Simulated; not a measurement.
# B2GdRh3, PBE: a self-consistent calculation at fixed positions

Program: an electronic-structure code (development build), plane waves with its own PAW datasets. The cell is disordered. It was generated, and needn't be a real material.

## Input

Lengths are in Å, energies in eV and positions fractional. Keys for the starting density, mixing and convergence are left out.

```yaml
crystal:
  lattice:
    - [4.431563, 0.930073, 0.143146]
    - [0.367728, 4.256089, 0.86734]
    - [0.43505, -0.310437, 4.277552]
  atoms:
    - { symbol: B, position: [0.650419, 0.416755, 0.93813], spin: 0.0 }
    - { symbol: B, position: [0.806311, 0.74245, 0.849953], spin: 0.0 }
    - { symbol: Gd, position: [0.131371, 0.09251, 0.712152], spin: 7.0 }
    - { symbol: Rh, position: [0.541023, 0.465422, 0.468942], spin: -1.0 }
    - { symbol: Rh, position: [0.511963, 0.028593, 0.177811], spin: 1.0 }
    - { symbol: Rh, position: [0.030158, 0.702197, 0.279317], spin: -1.0 }
kpoints:
  mp_grid: { grid: [4, 4, 4], shift: [0.5, 0.5, 0.0] }
magnetization:
  spin_polarized: true
scf:
  occupations: { method: fermi_dirac }
  lower_state_search: "off"
hamiltonian:
  pseudopotentials: { kind: paw }
  xc: pbe
basis:
  ecutwfc: 420
```

## Result

- Free energy: -28851.6860 eV per cell, -4808.6143 eV per atom (its zero depends on the PAW datasets)
- Energy extrapolated to zero smearing: -28851.6107 eV per cell
- Valence electrons: 75
- k-points at the start of the run: 32
- Spin: collinear
- Total spin moment of the cell: about 7.0 μB

Electrons near each atom are the smooth valence density's integral over a sphere (radii in Å: B 1.15, Gd 1.40, Rh 1.40). The spheres may overlap, only waves up to 11 Å⁻¹ are summed, and the values aren't ionic charges. The spin moments are the program's own, from other spheres that don't overlap.

| Atom | Electrons | Spin moment, μB |
|---|---|---|
| B 1 | 3.07 | 0.00 |
| B 2 | 2.99 | -0.01 |
| Gd 3 | 16.12 | 6.78 |
| Rh 4 | 16.68 | -0.02 |
| Rh 5 | 16.81 | -0.01 |
| Rh 6 | 16.54 | 0.01 |

Long-wave Fourier components of the smooth valence density, as its integral over the cell times exp(-iG·r), in electrons:

| h k l | d, Å | Re | Im |
|---|---|---|---|
| 1 0 0 | 4.323 | -4.54 | -4.36 |
| 0 0 1 | 4.257 | -9.74 | -12.3 |
| 0 1 0 | 4.149 | 5.36 | 1.18 |
| 1 1 0 | 3.522 | 0.94 | 2.71 |
| 1 0 1 | 3.163 | 6.93 | 10.4 |
| 0 1 1 | 3.145 | 25.8 | 4.88 |
| 1 1 1 | 2.950 | 7.70 | 11.1 |
| 1 0 -1 | 2.918 | -3.77 | -6.41 |
| 0 1 -1 | 2.823 | -0.28 | -2.43 |
| 1 -1 0 | 2.648 | 4.56 | -17.6 |
| 1 1 -1 | 2.526 | -31.8 | -6.54 |
| 1 -1 -1 | 2.268 | -5.12 | -13.3 |
| 1 -1 1 | 2.229 | -16.7 | 20.9 |
| 2 1 0 | 2.181 | -4.49 | 1.64 |

This state isn't known to be the ground state.
